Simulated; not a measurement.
# Mn4Sm6, a composed functional: a self-consistent calculation at fixed positions

Program: an electronic-structure code (development build), plane waves with its own PAW datasets. The cell is a known structure type with other elements put in, at an estimated volume. It was generated, and needn't be a real material.

## Input

Lengths are in Å, energies in eV and positions fractional. Keys for the starting density, mixing and convergence are left out.

```yaml
crystal:
  lattice:
    - [6.66525295, 0.0, 0.0]
    - [0.0, 3.51967987, 0.0]
    - [-2.18723388, 0.0, 9.18816834]
  atoms:
    - { symbol: Mn, position: [0.1138, 0.25, 0.6369] }
    - { symbol: Mn, position: [0.8862, 0.75, 0.3631] }
    - { symbol: Sm, position: [0.9733, 0.25, 0.1564] }
    - { symbol: Sm, position: [0.0267, 0.75, 0.8436] }
    - { symbol: Sm, position: [0.7279, 0.25, 0.5144] }
    - { symbol: Sm, position: [0.2721, 0.75, 0.4856] }
    - { symbol: Mn, position: [0.3147, 0.25, 0.0036] }
    - { symbol: Mn, position: [0.6853, 0.75, 0.9964] }
    - { symbol: Sm, position: [0.5211, 0.25, 0.7967] }
    - { symbol: Sm, position: [0.4789, 0.75, 0.2033] }
kpoints:
  mp_grid: { grid: [3, 5, 2], shift: [0.5, 0.5, 0.5] }
magnetization:
  spin_polarized: false
scf:
  occupations: { method: fermi_dirac }
  lower_state_search: "off"
hamiltonian:
  pseudopotentials: { kind: paw }
  xc: { exchange: { b88: 0.12, slater: 0.88 }, correlation: lyp }
basis:
  ecutwfc: 420
```

## Result

- Free energy: -63310.0404 eV per cell, -6331.0040 eV per atom (its zero depends on the PAW datasets)
- Energy extrapolated to zero smearing: -63308.2293 eV per cell
- Valence electrons: 156
- k-points at the start of the run: 9
- Spin: not polarised

Electrons near each atom are the smooth valence density's integral over a sphere (radii in Å: Mn 1.40, Sm 1.40). The spheres may overlap, only waves up to 11 Å⁻¹ are summed, and the values aren't ionic charges.

| Atom | Electrons |
|---|---|
| Mn 1 | 14.71 |
| Mn 2 | 14.71 |
| Sm 3 | 13.88 |
| Sm 4 | 13.88 |
| Sm 5 | 14.01 |
| Sm 6 | 14.01 |
| Mn 7 | 14.66 |
| Mn 8 | 14.66 |
| Sm 9 | 14.00 |
| Sm 10 | 14.00 |

Long-wave Fourier components of the smooth valence density, as its integral over the cell times exp(-iG·r), in electrons:

| h k l | d, Å | Re | Im |
|---|---|---|---|
| 0 0 1 | 9.188 | 5.52 | 0.00 |
| 1 0 0 | 6.484 | 6.01 | 0.00 |
| 1 0 -1 | 5.992 | -24.5 | 0.00 |
| 1 0 1 | 4.800 | -2.78 | 0.00 |
| 0 0 2 | 4.594 | 16.1 | 0.00 |
| 1 0 -2 | 4.240 | 5.78 | 0.00 |
| 1 0 2 | 3.396 | -15.9 | 0.00 |
| 2 0 -1 | 3.307 | -11.3 | 0.00 |
| 0 1 1 | 3.287 | 20.3 | 0.00 |
| 0 1 -1 | 3.287 | -20.3 | 0.00 |
| 2 0 0 | 3.242 | 5.60 | 0.00 |
| 1 1 0 | 3.093 | -10.5 | 0.00 |
| 1 -1 0 | 3.093 | 10.5 | 0.00 |
| 0 0 3 | 3.063 | -8.95 | 0.00 |

This state isn't known to be the ground state.
